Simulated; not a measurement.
# O4Se4TiSm4, a composed functional: a self-consistent calculation at fixed positions

Program: an electronic-structure code (development build), plane waves with its own PAW datasets. The cell is a known structure type with other elements put in, then strained and with its atoms displaced. It was generated, and needn't be a real material.

## Input

Lengths are in Å, energies in eV and positions fractional. Keys for the starting density, mixing and convergence are left out.

```yaml
crystal:
  lattice:
    - [0.001111, 3.798345, -0.000137]
    - [7.984855, -1.896842, -6.0e-06]
    - [-3.460315, 1.898475, -8.651716]
  atoms:
    - { symbol: O, position: [0.325673, 0.04217, 0.410269] }
    - { symbol: O, position: [0.702327, 0.956447, 0.589248] }
    - { symbol: Se, position: [0.631126, 0.229454, 0.976951] }
    - { symbol: Se, position: [0.37825, 0.777236, 0.02222] }
    - { symbol: Se, position: [0.108249, 0.600077, 0.36693] }
    - { symbol: Se, position: [0.881074, 0.40432, 0.635119] }
    - { symbol: Ti, position: [0.012932, 0.988122, 0.992603] }
    - { symbol: Sm, position: [0.462448, 0.279501, 0.331338] }
    - { symbol: Sm, position: [0.530461, 0.726283, 0.671818] }
    - { symbol: O, position: [0.955392, 0.124244, 0.227619] }
    - { symbol: O, position: [0.049436, 0.879446, 0.777468] }
    - { symbol: Sm, position: [0.769954, 0.8808, 0.330839] }
    - { symbol: Sm, position: [0.209653, 0.114053, 0.677053] }
kpoints:
  mp_grid: { grid: [5, 3, 2], shift: [0.0, 0.5, 0.0] }
magnetization:
  spin_polarized: false
scf:
  occupations: { method: fermi_dirac }
  lower_state_search: standard
hamiltonian:
  pseudopotentials: { kind: paw }
  xc: { exchange: r2scan, correlation: pbe }
basis:
  ecutwfc: 500
```

## Result

- Free energy: -59723.7443 eV per cell, -4594.1342 eV per atom (its zero depends on the PAW datasets)
- Energy extrapolated to zero smearing: -59723.3053 eV per cell
- Valence electrons: 164
- k-points at the start of the run: 16
- Spin: not polarised

Electrons near each atom are the smooth valence density's integral over a sphere (radii in Å: O 0.95, Se 1.40, Ti 1.40, Sm 1.40). The spheres may overlap, only waves up to 11 Å⁻¹ are summed, and the values aren't ionic charges.

| Atom | Electrons |
|---|---|
| O 1 | 5.78 |
| O 2 | 5.81 |
| Se 3 | 15.07 |
| Se 4 | 15.12 |
| Se 5 | 15.12 |
| Se 6 | 15.09 |
| Ti 7 | 11.10 |
| Sm 8 | 13.68 |
| Sm 9 | 13.72 |
| O 10 | 5.76 |
| O 11 | 5.83 |
| Sm 12 | 13.72 |
| Sm 13 | 13.73 |

Long-wave Fourier components of the smooth valence density, as its integral over the cell times exp(-iG·r), in electrons:

| h k l | d, Å | Re | Im |
|---|---|---|---|
| 0 0 1 | 8.652 | -14.6 | 1.13 |
| 0 1 0 | 7.414 | 26.4 | 1.37 |
| 0 1 -1 | 7.076 | 15.8 | -0.98 |
| 0 1 1 | 4.815 | 14.0 | 0.97 |
| 0 1 -2 | 4.542 | 6.07 | -0.03 |
| 0 0 2 | 4.326 | 0.63 | 2.25 |
| 0 2 -1 | 3.985 | -15.2 | 0.40 |
| 0 2 0 | 3.707 | -15.2 | 2.78 |
| 1 0 0 | 3.669 | -0.70 | 0.46 |
| 1 -1 1 | 3.668 | -3.16 | -0.38 |
| 0 2 -2 | 3.538 | -7.28 | 2.98 |
| 1 0 1 | 3.534 | -11.5 | 0.21 |
| 1 -1 0 | 3.533 | -8.94 | -1.06 |
| 0 1 2 | 3.248 | 2.79 | 1.80 |

This state isn't known to be the ground state.
